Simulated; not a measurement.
# Y2As2O8, PBE with spin-orbit coupling: a self-consistent calculation at fixed positions

Program: an electronic-structure code (development build), plane waves with its own PAW datasets. The cell is strained, with displaced atoms. It was generated, and needn't be a real material.

## Input

Lengths are in Å, energies in eV and positions fractional. Keys for the starting density, mixing and convergence are left out.

```yaml
crystal:
  lattice:
    - [-3.495693, 3.667839, 3.260132]
    - [3.416548, -3.615093, 3.115176]
    - [3.39957, 3.51897, -3.202161]
  atoms:
    - { symbol: "Y", position: [0.005465, 0.034846, 0.039594] }
    - { symbol: "Y", position: [0.768302, 0.259993, 0.494886] }
    - { symbol: As, position: [0.516405, 0.530904, 0.011889] }
    - { symbol: As, position: [0.260547, 0.780277, 0.510331] }
    - { symbol: O, position: [0.474793, 0.296586, 0.176256] }
    - { symbol: O, position: [0.045124, 0.371785, 0.334363] }
    - { symbol: O, position: [0.137001, 0.283429, 0.819867] }
    - { symbol: O, position: [0.067059, 0.739204, 0.677195] }
    - { symbol: O, position: [0.287776, 0.960703, 0.34315] }
    - { symbol: O, position: [0.652681, 0.488871, 0.821365] }
    - { symbol: O, position: [0.628458, 0.962258, 0.668764] }
    - { symbol: O, position: [0.691123, 0.855079, 0.161282] }
kpoints:
  mp_grid: { grid: [4, 4, 4], shift: [0.5, 0.5, 0.0] }
magnetization:
  noncollinear: true
  spin_orbit: true
scf:
  occupations: { method: fermi_dirac }
hamiltonian:
  pseudopotentials: { kind: paw_fr }
  xc: pbe
basis:
  ecutwfc: 420
```

## Result

- Free energy: -21955.0614 eV per cell, -1829.5884 eV per atom (its zero depends on the PAW datasets)
- Energy extrapolated to zero smearing: -21955.0614 eV per cell
- Valence electrons: 100
- k-points at the start of the run: 32
- Spin: spinor wavefunctions, with every site's spin moment under 0.01 μB

Electrons near each atom are the smooth valence density's integral over a sphere (radii in Å: Y 1.40, As 1.40, O 0.95). The spheres may overlap, only waves up to 11 Å⁻¹ are summed, and the values aren't ionic charges.

| Atom | Electrons |
|---|---|
| Y 1 | 9.15 |
| Y 2 | 9.12 |
| As 3 | 17.38 |
| As 4 | 16.14 |
| O 5 | 5.68 |
| O 6 | 5.82 |
| O 7 | 5.71 |
| O 8 | 5.80 |
| O 9 | 5.83 |
| O 10 | 5.95 |
| O 11 | 5.73 |
| O 12 | 6.16 |

Long-wave Fourier components of the smooth valence density, as the integral over the cell of the density times exp(-iG·r), in electrons:

| h k l | d, Å | Re | Im |
|---|---|---|---|
| 1 -1 0 | 5.012 | 0.91 | 0.75 |
| 0 0 1 | 4.878 | -1.07 | -1.47 |
| 1 0 0 | 4.805 | -6.11 | -4.03 |
| 0 1 -1 | 4.731 | -6.19 | -2.81 |
| 1 0 -1 | 4.713 | -7.38 | 7.07 |
| 0 1 0 | 4.598 | -1.06 | 2.28 |
| 1 -1 1 | 3.592 | 43.8 | 0.96 |
| 1 -1 -1 | 3.406 | 41.0 | 5.23 |
| 1 1 -1 | 3.187 | 2.22 | -1.96 |
| 2 -1 0 | 2.900 | -15.5 | 14.4 |
| 1 -2 1 | 2.840 | -10.5 | -13.2 |
| 2 -1 -1 | 2.829 | -11.2 | -10.5 |
| 1 0 1 | 2.821 | -11.2 | 12.5 |
| 0 1 -2 | 2.816 | -13.3 | 15.7 |

This state isn't known to be the ground state.
